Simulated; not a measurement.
# Sr2Ga2H2Si2, PBE: a self-consistent calculation at fixed positions

Program: an electronic-structure code (development build), plane waves with its own PAW datasets. The cell is strained, with displaced atoms. It was generated, and needn't be a real material.

## Input

Lengths are in Å, energies in eV and positions fractional. Keys for the starting density, mixing and convergence are left out.

```yaml
crystal:
  lattice:
    - [2.108251, 3.657368, -5.005796]
    - [-2.098819, 3.65331, 0.001007]
    - [2.090676, 3.649997, 4.993096]
  atoms:
    - { symbol: Sr, position: [3.0e-06, 0.994104, 0.989524] }
    - { symbol: Sr, position: [0.499232, 0.005467, 0.49387] }
    - { symbol: Ga, position: [0.076977, 0.657626, 0.611757] }
    - { symbol: Ga, position: [0.565548, 0.650195, 0.113346] }
    - { symbol: H, position: [0.381068, 0.666706, 0.279398] }
    - { symbol: H, position: [0.8831, 0.654633, 0.790679] }
    - { symbol: Si, position: [0.444172, 0.325933, 0.877727] }
    - { symbol: Si, position: [0.941263, 0.347486, 0.384787] }
kpoints:
  mp_grid: { grid: [3, 5, 3], shift: [0.5, 0.5, 0.5] }
magnetization:
  spin_polarized: false
scf:
  occupations: { method: fermi_dirac }
  lower_state_search: "off"
hamiltonian:
  pseudopotentials: { kind: paw }
  xc: pbe
basis:
  ecutwfc: 420
```

## Result

- Free energy: -15961.0619 eV per cell, -1995.1327 eV per atom (its zero depends on the PAW datasets)
- Energy extrapolated to zero smearing: -15961.0598 eV per cell
- Valence electrons: 56
- k-points at the start of the run: 23
- Spin: not polarised

Electrons near each atom are the smooth valence density's integral over a sphere (radii in Å: Sr 1.40, Ga 1.40, H 0.66, Si 1.40). The spheres may overlap, only waves up to 11 Å⁻¹ are summed, and the values aren't ionic charges.

| Atom | Electrons |
|---|---|
| Sr 1 | 8.04 |
| Sr 2 | 8.03 |
| Ga 3 | 12.20 |
| Ga 4 | 12.21 |
| H 5 | 0.68 |
| H 6 | 0.67 |
| Si 7 | 3.34 |
| Si 8 | 3.30 |

Long-wave Fourier components of the smooth valence density, as its integral over the cell times exp(-iG·r), in electrons:

| h k l | d, Å | Re | Im |
|---|---|---|---|
| 1 0 0 | 5.896 | -0.35 | -0.73 |
| 0 0 1 | 5.875 | -0.10 | 0.22 |
| 1 0 -1 | 4.999 | -10.6 | -5.46 |
| 0 1 1 | 3.883 | -0.07 | 0.70 |
| 1 1 0 | 3.882 | 0.95 | 0.58 |
| 1 1 1 | 3.654 | -1.88 | -14.8 |
| 1 0 1 | 3.640 | 0.74 | 17.1 |
| 0 1 0 | 3.640 | -2.80 | 14.8 |
| 2 0 -1 | 3.035 | 0.26 | 1.16 |
| 1 0 -2 | 3.026 | 0.85 | -0.74 |
| 2 1 0 | 2.952 | 13.2 | 14.5 |
| 2 0 0 | 2.948 | 22.0 | -11.2 |
| 0 1 2 | 2.948 | 23.9 | 10.8 |
| 1 -1 -1 | 2.946 | 14.0 | 13.9 |

This state isn't known to be the ground state.
